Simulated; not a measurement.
# Hf2Si4, BLYP: a self-consistent calculation at fixed positions

Program: an electronic-structure code (development build), plane waves with its own PAW datasets. The cell is a known structure type with other elements put in, then strained and with its atoms displaced. It was generated, and needn't be a real material.

## Input

Lengths are in Å, energies in eV and positions fractional. Keys for the starting density, mixing and convergence are left out.

```yaml
crystal:
  lattice:
    - [0.023963, 3.77367, 3.783268]
    - [3.852773, 0.018514, 3.788717]
    - [3.847127, 3.773472, 0.024161]
  atoms:
    - { symbol: Hf, position: [0.000105, 0.973334, 0.018525] }
    - { symbol: Hf, position: [0.290922, 0.30748, 0.22864] }
    - { symbol: Si, position: [0.616241, 0.633648, 0.666479] }
    - { symbol: Si, position: [0.082345, 0.603175, 0.646609] }
    - { symbol: Si, position: [0.604047, 0.632355, 0.112919] }
    - { symbol: Si, position: [0.637739, 0.219421, 0.583066] }
kpoints:
  mp_grid: { grid: [4, 4, 4], shift: [0.0, 0.0, 0.5] }
magnetization:
  spin_polarized: false
scf:
  occupations: { method: fermi_dirac }
  lower_state_search: "off"
hamiltonian:
  pseudopotentials: { kind: paw }
  xc: blyp
basis:
  ecutwfc: 420
```

## Result

- Free energy: -34045.5791 eV per cell, -5674.2632 eV per atom (its zero depends on the PAW datasets)
- Energy extrapolated to zero smearing: -34045.5046 eV per cell
- Valence electrons: 68
- k-points at the start of the run: 32
- Spin: not polarised

Electrons near each atom are the smooth valence density's integral over a sphere (radii in Å: Hf 1.40, Si 1.40). The spheres may overlap, only waves up to 11 Å⁻¹ are summed, and the values aren't ionic charges.

| Atom | Electrons |
|---|---|
| Hf 1 | 23.91 |
| Hf 2 | 24.02 |
| Si 3 | 3.58 |
| Si 4 | 3.45 |
| Si 5 | 3.57 |
| Si 6 | 3.42 |

Long-wave Fourier components of the smooth valence density, as its integral over the cell times exp(-iG·r), in electrons:

| h k l | d, Å | Re | Im |
|---|---|---|---|
| 1 1 1 | 4.404 | 28.4 | 16.3 |
| 0 1 0 | 4.375 | 8.90 | -13.7 |
| 1 0 0 | 4.367 | 12.7 | -17.0 |
| 0 0 1 | 4.367 | 21.0 | -20.0 |
| 0 1 1 | 3.838 | 0.43 | 5.54 |
| 1 1 0 | 3.774 | 3.98 | 14.3 |
| 1 0 1 | 3.764 | -0.69 | 0.14 |
| 1 2 1 | 2.701 | 26.7 | -7.21 |
| 1 1 2 | 2.694 | 31.3 | -6.40 |
| 1 -1 0 | 2.681 | 31.7 | -1.31 |
| 1 0 -1 | 2.680 | 30.7 | -4.70 |
| 2 1 1 | 2.672 | 27.7 | -10.5 |
| 0 1 -1 | 2.659 | 29.4 | -2.07 |
| 1 2 2 | 2.316 | 4.88 | -10.0 |

This state isn't known to be the ground state.
